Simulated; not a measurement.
# F6ZnHf, PBEsol: a self-consistent calculation at fixed positions

Program: an electronic-structure code (development build), plane waves with its own PAW datasets. The cell is a known structure type with other elements put in, at an estimated volume. It was generated, and needn't be a real material.

## Input

Lengths are in Å, energies in eV and positions fractional. Keys for the starting density, mixing and convergence are left out.

```yaml
crystal:
  lattice:
    - [0.0, 4.047098, 4.047098]
    - [4.047098, 0.0, 4.047098]
    - [4.047098, 4.047098, 0.0]
  atoms:
    - { symbol: F, position: [0.24491, 0.24491, 0.75509] }
    - { symbol: F, position: [0.75509, 0.75509, 0.24491] }
    - { symbol: F, position: [0.75509, 0.24491, 0.24491] }
    - { symbol: F, position: [0.24491, 0.75509, 0.75509] }
    - { symbol: F, position: [0.24491, 0.75509, 0.24491] }
    - { symbol: F, position: [0.75509, 0.24491, 0.75509] }
    - { symbol: Zn, position: [0.5, 0.5, 0.5] }
    - { symbol: Hf, position: [0.0, 0.0, 0.0] }
kpoints:
  mp_grid: { grid: [4, 4, 4], shift: [0.0, 0.0, 0.0] }
magnetization:
  spin_polarized: false
scf:
  occupations: { method: gaussian, width: 0.0166 }
  lower_state_search: "off"
hamiltonian:
  pseudopotentials: { kind: paw }
  xc: pbesol
basis:
  ecutwfc: 420
```

## Result

- Free energy: -23690.4512 eV per cell, -2961.3064 eV per atom (its zero depends on the PAW datasets)
- Energy extrapolated to zero smearing: -23690.4512 eV per cell
- Valence electrons: 80
- k-points at the start of the run: 8
- Spin: not polarised

Electrons near each atom are the smooth valence density's integral over a sphere (radii in Å: F 0.96, Zn 1.40, Hf 1.40). The spheres may overlap, only waves up to 11 Å⁻¹ are summed, and the values aren't ionic charges.

| Atom | Electrons |
|---|---|
| F 1 | 6.75 |
| F 2 | 6.75 |
| F 3 | 6.75 |
| F 4 | 6.75 |
| F 5 | 6.75 |
| F 6 | 6.75 |
| Zn 7 | 11.30 |
| Hf 8 | 24.66 |

Long-wave Fourier components of the smooth valence density, as the integral over the cell of the density times exp(-iG·r), in electrons:

| h k l | d, Å | Re | Im |
|---|---|---|---|
| 0 0 1 | 4.673 | 12.5 | 0.00 |
| 0 1 0 | 4.673 | 12.5 | 0.00 |
| 1 0 0 | 4.673 | 12.5 | 0.00 |
| 1 1 1 | 4.673 | 12.5 | 0.00 |
| 0 1 1 | 4.047 | 41.9 | 0.00 |
| 1 0 1 | 4.047 | 41.9 | 0.00 |
| 1 1 0 | 4.047 | 41.9 | 0.00 |
| 0 1 -1 | 2.862 | 14.3 | 0.00 |
| 1 0 -1 | 2.862 | 14.3 | 0.00 |
| 1 1 2 | 2.862 | 14.3 | 0.00 |
| 1 2 1 | 2.862 | 14.3 | 0.00 |
| 1 -1 0 | 2.862 | 14.3 | 0.00 |
| 2 1 1 | 2.862 | 14.3 | 0.00 |
| 0 1 2 | 2.441 | 7.14 | 0.00 |

This state isn't known to be the ground state.
